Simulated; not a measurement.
# RbCd4Au3, r2SCAN: a self-consistent calculation at fixed positions

Program: an electronic-structure code (development build), plane waves with its own PAW datasets. The cell is a known structure type with other elements put in, at an estimated volume. It was generated, and needn't be a real material.

## Input

Lengths are in Å, energies in eV and positions fractional. Keys for the starting density, mixing and convergence are left out.

```yaml
crystal:
  lattice:
    - [4.459384, 0.0, 0.0]
    - [-2.229692, 3.861943, 0.0]
    - [-2.229692, 1.287314, 12.271807]
  atoms:
    - { symbol: Rb, position: [0.5, 0.5, 0.5] }
    - { symbol: Cd, position: [0.08647, 0.91353, 0.25941] }
    - { symbol: Cd, position: [0.91353, 0.08647, 0.74059] }
    - { symbol: Cd, position: [0.30242, 0.69758, 0.90726] }
    - { symbol: Cd, position: [0.69758, 0.30242, 0.09274] }
    - { symbol: Au, position: [0.231, 0.769, 0.693] }
    - { symbol: Au, position: [0.769, 0.231, 0.307] }
    - { symbol: Au, position: [0.0, 0.0, 0.0] }
kpoints:
  mp_grid: { grid: [5, 5, 2], shift: [0.0, 0.0, 0.0] }
magnetization:
  spin_polarized: false
scf:
  occupations: { method: fermi_dirac }
  lower_state_search: "off"
hamiltonian:
  pseudopotentials: { kind: paw }
  xc: r2scan
basis:
  ecutwfc: 500
```

## Result

- Free energy: -75842.0841 eV per cell, -9480.2605 eV per atom (its zero depends on the PAW datasets)
- Energy extrapolated to zero smearing: -75842.0525 eV per cell
- Valence electrons: 146
- k-points at the start of the run: 18
- Spin: not polarised

Electrons near each atom are the smooth valence density's integral over a sphere (radii in Å: Rb 1.40, Cd 1.40, Au 1.40). The spheres may overlap, only waves up to 11 Å⁻¹ are summed, and the values aren't ionic charges.

| Atom | Electrons |
|---|---|
| Rb 1 | 7.47 |
| Cd 2 | 18.82 |
| Cd 3 | 18.82 |
| Cd 4 | 18.77 |
| Cd 5 | 18.77 |
| Au 6 | 17.98 |
| Au 7 | 17.98 |
| Au 8 | 17.88 |

Long-wave Fourier components of the smooth valence density, as its integral over the cell times exp(-iG·r), in electrons:

| h k l | d, Å | Re | Im |
|---|---|---|---|
| 0 0 1 | 12.272 | 27.2 | 0.00 |
| 0 0 2 | 6.136 | -22.9 | 0.00 |
| 0 0 3 | 4.091 | 34.5 | 0.00 |
| 1 0 0 | 3.841 | 28.4 | 0.00 |
| 0 1 0 | 3.841 | 28.4 | 0.00 |
| 1 -1 -1 | 3.841 | 28.4 | 0.00 |
| 1 0 -1 | 3.780 | -17.8 | 0.00 |
| 1 -1 0 | 3.780 | -17.8 | 0.00 |
| 0 1 1 | 3.780 | -17.8 | 0.00 |
| 1 0 1 | 3.561 | 32.8 | 0.00 |
| 1 -1 -2 | 3.561 | 32.8 | 0.00 |
| 0 1 -1 | 3.561 | 32.8 | 0.00 |
| 1 0 -2 | 3.420 | -32.7 | 0.00 |
| 0 1 2 | 3.420 | -32.7 | 0.00 |

This state isn't known to be the ground state.
